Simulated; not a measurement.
# BaScO2, r2SCAN: a self-consistent calculation at fixed positions

Program: an electronic-structure code (development build), plane waves with its own PAW datasets. The cell is a known structure type with other elements put in, at an estimated volume. It was generated, and needn't be a real material.

## Input

Lengths are in Å, energies in eV and positions fractional. Keys for the starting density, mixing and convergence are left out.

```yaml
crystal:
  lattice:
    - [3.42261, 0.0, 0.0]
    - [-1.711305, 2.964071, 0.0]
    - [0.0, -1.976044, 5.8629]
  atoms:
    - { symbol: Ba, position: [0.5, 0.0, 0.5] }
    - { symbol: Sc, position: [0.0, 0.0, 0.0] }
    - { symbol: O, position: [0.262, 0.524, 0.786] }
    - { symbol: O, position: [0.738, 0.476, 0.214] }
kpoints:
  mp_grid: { grid: [6, 6, 3], shift: [0.0, 0.0, 0.5] }
magnetization:
  spin_polarized: false
scf:
  occupations: { method: cold, width: 0.0612 }
  lower_state_search: "off"
hamiltonian:
  pseudopotentials: { kind: paw }
  xc: r2scan
basis:
  ecutwfc: 500
```

## Result

- Free energy: -9248.2268 eV per cell, -2312.0567 eV per atom (its zero depends on the PAW datasets)
- Energy extrapolated to zero smearing: -9248.2274 eV per cell
- Valence electrons: 33
- k-points at the start of the run: 34
- Spin: not polarised

Electrons near each atom are the smooth valence density's integral over a sphere (radii in Å: Ba 1.40, Sc 1.40, O 0.95). The spheres may overlap, only waves up to 11 Å⁻¹ are summed, and the values aren't ionic charges.

| Atom | Electrons |
|---|---|
| Ba 1 | 7.62 |
| Sc 2 | 9.52 |
| O 3 | 5.70 |
| O 4 | 5.70 |

Long-wave Fourier components of the smooth valence density, as its integral over the cell times exp(-iG·r), in electrons:

| h k l | d, Å | Re | Im |
|---|---|---|---|
| 0 0 1 | 5.863 | 4.37 | 0.00 |
| 0 0 2 | 2.932 | 1.39 | 0.00 |
| 0 1 -1 | 2.923 | 2.21 | 0.00 |
| 1 0 0 | 2.923 | 2.21 | 0.00 |
| 1 -1 0 | 2.923 | 2.21 | 0.00 |
| 0 1 0 | 2.809 | 0.35 | 0.00 |
| 1 0 -1 | 2.809 | 0.35 | 0.00 |
| 1 -1 1 | 2.809 | 0.35 | 0.00 |
| 0 1 -2 | 2.458 | 14.9 | 0.00 |
| 1 0 1 | 2.458 | 14.9 | 0.00 |
| 1 -1 -1 | 2.458 | 14.9 | 0.00 |
| 0 1 1 | 2.267 | 0.51 | 0.00 |
| 1 0 -2 | 2.267 | 0.51 | 0.00 |
| 1 -1 2 | 2.267 | 0.51 | 0.00 |

This state isn't known to be the ground state.
